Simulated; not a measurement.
# Sc16Ga16, a composed functional: a self-consistent calculation at fixed positions

Program: an electronic-structure code (development build), plane waves with its own PAW datasets. The cell is strained, with displaced atoms. It was generated, and needn't be a real material.

## Input

Lengths are in Å, energies in eV and positions fractional. Keys for the starting density, mixing and convergence are left out.

```yaml
crystal:
  lattice:
    - [7.973823, 0.015589, -0.091914]
    - [-0.019777, -10.147931, 0.022774]
    - [4.075923, 0.025179, -8.037761]
  atoms:
    - { symbol: Sc, position: [0.059348, 0.374975, 0.387689] }
    - { symbol: Sc, position: [0.094701, 0.874242, 0.902849] }
    - { symbol: Sc, position: [0.558664, 0.360477, 0.364583] }
    - { symbol: Sc, position: [0.319387, 0.37117, 0.880689] }
    - { symbol: Sc, position: [0.575802, 0.855473, 0.874129] }
    - { symbol: Sc, position: [0.329202, 0.849242, 0.354942] }
    - { symbol: Sc, position: [0.804216, 0.363986, 0.879263] }
    - { symbol: Sc, position: [0.846786, 0.869124, 0.369431] }
    - { symbol: Sc, position: [0.208634, 0.133332, 0.615724] }
    - { symbol: Sc, position: [0.18932, 0.647087, 0.154544] }
    - { symbol: Sc, position: [0.665677, 0.152732, 0.645663] }
    - { symbol: Sc, position: [0.462434, 0.146873, 0.135933] }
    - { symbol: Sc, position: [0.671552, 0.65083, 0.15612] }
    - { symbol: Sc, position: [0.463807, 0.646635, 0.644196] }
    - { symbol: Sc, position: [0.951902, 0.120845, 0.091763] }
    - { symbol: Sc, position: [0.978502, 0.637939, 0.607736] }
    - { symbol: Ga, position: [0.086446, 0.082873, 0.367559] }
    - { symbol: Ga, position: [0.089815, 0.569054, 0.867757] }
    - { symbol: Ga, position: [0.578466, 0.086017, 0.338371] }
    - { symbol: Ga, position: [0.309919, 0.068398, 0.867173] }
    - { symbol: Ga, position: [0.544916, 0.609792, 0.878317] }
    - { symbol: Ga, position: [0.303773, 0.566859, 0.371487] }
    - { symbol: Ga, position: [0.826079, 0.080742, 0.889919] }
    - { symbol: Ga, position: [0.811164, 0.584293, 0.359182] }
    - { symbol: Ga, position: [0.195533, 0.419923, 0.623358] }
    - { symbol: Ga, position: [0.194189, 0.939942, 0.125958] }
    - { symbol: Ga, position: [0.675741, 0.419897, 0.656162] }
    - { symbol: Ga, position: [0.432891, 0.415622, 0.156109] }
    - { symbol: Ga, position: [0.715337, 0.906553, 0.110432] }
    - { symbol: Ga, position: [0.425879, 0.919542, 0.600199] }
    - { symbol: Ga, position: [0.933091, 0.410235, 0.123599] }
    - { symbol: Ga, position: [0.917545, 0.934419, 0.613464] }
kpoints:
  mp_grid: { grid: [3, 2, 3], shift: [0.5, 0.5, 0.0] }
magnetization:
  spin_polarized: false
scf:
  occupations: { method: methfessel_paxton, width: 0.0237 }
  lower_state_search: "off"
hamiltonian:
  pseudopotentials: { kind: paw }
  xc:
    exchange: { pbe: { weight: 1.0, kappa: 1.291, mu: 0.1766 } }
    correlation: pbesol
basis:
  ecutwfc: 420
```

## Result

- Free energy: -94433.4915 eV per cell, -2951.0466 eV per atom (its zero depends on the PAW datasets)
- Energy extrapolated to zero smearing: -94433.4912 eV per cell
- Valence electrons: 384
- k-points at the start of the run: 9
- Spin: not polarised

Electrons near each atom are the smooth valence density's integral over a sphere (radii in Å: Sc 1.40, Ga 1.40). The spheres may overlap, only waves up to 11 Å⁻¹ are summed, and the values aren't ionic charges.

| Atom | Electrons |
|---|---|
| Sc 1 | 9.49 |
| Sc 2 | 9.63 |
| Sc 3 | 9.52 |
| Sc 4 | 9.48 |
| Sc 5 | 9.52 |
| Sc 6 | 9.46 |
| Sc 7 | 9.43 |
| Sc 8 | 9.52 |
| Sc 9 | 9.47 |
| Sc 10 | 9.51 |
| Sc 11 | 9.43 |
| Sc 12 | 9.56 |
| Sc 13 | 9.53 |
| Sc 14 | 9.50 |
| Sc 15 | 9.66 |
| Sc 16 | 9.46 |
| Ga 17 | 12.26 |
| Ga 18 | 12.21 |
| Ga 19 | 12.30 |
| Ga 20 | 12.41 |
| Ga 21 | 12.29 |
| Ga 22 | 12.51 |
| Ga 23 | 12.33 |
| Ga 24 | 12.23 |
| Ga 25 | 12.29 |
| Ga 26 | 12.44 |
| Ga 27 | 12.24 |
| Ga 28 | 12.38 |
| Ga 29 | 12.37 |
| Ga 30 | 12.22 |
| Ga 31 | 12.20 |
| Ga 32 | 12.22 |

Long-wave Fourier components of the smooth valence density, as its integral over the cell times exp(-iG·r), in electrons:

| h k l | d, Å | Re | Im |
|---|---|---|---|
| 0 1 0 | 10.148 | 2.09 | 0.40 |
| 0 0 1 | 7.990 | 3.99 | -8.30 |
| 1 0 1 | 7.199 | 1.23 | 3.74 |
| 1 0 0 | 7.070 | -4.18 | -6.91 |
| 0 1 -1 | 6.291 | 4.58 | 0.27 |
| 0 1 1 | 6.264 | 9.86 | -1.80 |
| 1 -1 1 | 5.887 | -5.78 | 2.27 |
| 1 1 1 | 5.857 | 14.7 | -3.06 |
| 1 -1 0 | 5.805 | 3.83 | 4.03 |
| 1 1 0 | 5.797 | 5.39 | 2.04 |
| 0 2 0 | 5.074 | 71.9 | 0.51 |
| 1 0 2 | 4.476 | 25.1 | -0.93 |
| 1 0 -1 | 4.383 | -0.32 | 8.20 |
| 0 2 -1 | 4.292 | -0.99 | 0.39 |

This state isn't known to be the ground state.
